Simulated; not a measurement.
# Ge2ThRu2, PBE0 with spin-orbit coupling: a self-consistent calculation at fixed positions

Program: an electronic-structure code (development build), plane waves with its own PAW datasets. The cell matches entry 1539361 of the Crystallography Open Database, at 1.012 times its volume per atom.

## Input

Lengths are in Å, energies in eV and positions fractional. Keys for the starting density, mixing and convergence are left out.

```yaml
crystal:
  lattice:
    - [0.0, 4.280388, 0.0]
    - [4.280388, 0.0, 0.0]
    - [2.140194, 2.140194, -4.990105]
  atoms:
    - { symbol: Ge, position: [0.375, 0.375, 0.25] }
    - { symbol: Ge, position: [0.625, 0.625, 0.75] }
    - { symbol: Th, position: [0.0, 0.0, 0.0] }
    - { symbol: Ru, position: [0.75, 0.25, 0.5] }
    - { symbol: Ru, position: [0.25, 0.75, 0.5] }
kpoints:
  mp_grid: { grid: [3, 3, 2], shift: [0, 0, 0] }
magnetization:
  noncollinear: true
  spin_orbit: true
scf:
  occupations: { method: fermi_dirac }
hamiltonian:
  pseudopotentials: { kind: paw_fr }
  xc: pbe0
basis:
  ecutwfc: 420
```

## Result

The hybrid ran on the mesh above. Its free energy and density were then corrected to a 5×5×4 mesh, by adding the change that a PBE run showed between the two meshes.

- Free energy: -33616.7338 eV per cell, -6723.3468 eV per atom (its zero depends on the PAW datasets)
- Valence electrons: 72
- k-points at the start of the run: 8
- Spin: spinor wavefunctions, with every site's spin moment under 0.01 μB

Electrons near each atom are the smooth valence density's integral over a sphere (radii in Å: Ge 1.40, Th 1.40, Ru 1.40). The spheres may overlap, only waves up to 11 Å⁻¹ are summed, and the values aren't ionic charges.

| Atom | Electrons |
|---|---|
| Ge 1 | 13.47 |
| Ge 2 | 13.47 |
| Th 3 | 8.38 |
| Ru 4 | 15.38 |
| Ru 5 | 15.38 |

Long-wave Fourier components of the smooth valence density, as its integral over the cell times exp(-iG·r), in electrons:

| h k l | d, Å | Re | Im |
|---|---|---|---|
| 0 0 1 | 4.990 | -18.9 | 0.00 |
| 0 1 0 | 3.934 | -9.72 | 0.00 |
| 0 1 1 | 3.934 | -9.72 | 0.00 |
| 1 0 0 | 3.934 | -9.72 | 0.00 |
| 1 0 1 | 3.934 | -9.72 | 0.00 |
| 1 1 1 | 3.027 | 3.62 | 0.00 |
| 1 -1 0 | 3.027 | 3.65 | 0.00 |
| 0 1 2 | 2.627 | 15.3 | 0.00 |
| 0 1 -1 | 2.627 | 15.3 | 0.00 |
| 1 0 2 | 2.627 | 15.3 | 0.00 |
| 1 0 -1 | 2.627 | 15.3 | 0.00 |
| 1 1 0 | 2.588 | 19.2 | 0.00 |
| 1 1 2 | 2.588 | 19.2 | 0.00 |
| 1 -1 1 | 2.588 | 19.2 | 0.00 |

This state isn't known to be the ground state.
